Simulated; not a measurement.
# In3Er, r2SCAN0: a self-consistent calculation at fixed positions

Program: an electronic-structure code (development build), plane waves with its own PAW datasets. The cell matches entry 1525489 of the Crystallography Open Database, at 0.999 times its volume per atom.

## Input

Lengths are in Å, energies in eV and positions fractional. Keys for the starting density, mixing and convergence are left out.

```yaml
crystal:
  lattice:
    - [4.551, 0.0, 0.0]
    - [0.0, 4.551, 0.0]
    - [0.0, 0.0, 4.551]
  atoms:
    - { symbol: In, position: [0.0, 0.5, 0.5], spin: 0.0 }
    - { symbol: In, position: [0.5, 0.0, 0.5], spin: 0.0 }
    - { symbol: In, position: [0.5, 0.5, 0.0], spin: 0.0 }
    - { symbol: Er, position: [0.0, 0.0, 0.0], spin: 3.0 }
kpoints:
  mp_grid: { grid: [2, 2, 2], shift: [0, 0, 0] }
magnetization:
  spin_polarized: true
scf:
  occupations: { method: fermi_dirac }
hamiltonian:
  pseudopotentials: { kind: paw }
  xc: r2scan0
basis:
  ecutwfc: 500
```

## Result

The hybrid ran on the mesh above. Its free energy and density were then corrected to a 4×4×4 mesh, by adding the change that an r2SCAN run showed between the two meshes.

- Free energy: -28932.5024 eV per cell, -7233.1256 eV per atom (its zero depends on the PAW datasets)
- Valence electrons: 61
- Spin: collinear
- Total spin moment of the cell: about 2.9 μB

Electrons near each atom are the smooth valence density's integral over a sphere (radii in Å: In 1.40, Er 1.40). The spheres may overlap, only waves up to 11 Å⁻¹ are summed, and the values aren't ionic charges. The spin moments are the program's own, from other spheres that don't overlap.

| Atom | Electrons | Spin moment, μB |
|---|---|---|
| In 1 | 11.50 | 0.03 |
| In 2 | 11.50 | 0.03 |
| In 3 | 11.52 | -0.02 |
| Er 4 | 19.83 | 3.12 |

Long-wave Fourier components of the smooth valence density, as its integral over the cell times exp(-iG·r), in electrons:

| h k l | d, Å | Re | Im |
|---|---|---|---|
| 0 0 1 | 4.551 | 7.80 | 0.00 |
| 0 1 0 | 4.551 | 7.79 | 0.00 |
| 1 0 0 | 4.551 | 7.79 | 0.00 |
| 0 1 1 | 3.218 | 6.84 | 0.00 |
| 0 1 -1 | 3.218 | 6.84 | 0.00 |
| 1 0 1 | 3.218 | 6.84 | 0.00 |
| 1 0 -1 | 3.218 | 6.84 | 0.00 |
| 1 1 0 | 3.218 | 6.87 | 0.00 |
| 1 -1 0 | 3.218 | 6.87 | 0.00 |
| 1 1 1 | 2.627 | 32.9 | 0.00 |
| 1 1 -1 | 2.627 | 32.9 | 0.00 |
| 1 -1 1 | 2.627 | 32.9 | 0.00 |
| 1 -1 -1 | 2.627 | 32.9 | 0.00 |
| 0 0 2 | 2.276 | 28.5 | 0.00 |

This state isn't known to be the ground state. A hybrid can settle in a wrong state on a partly filled d or f shell, so these values are doubtful.
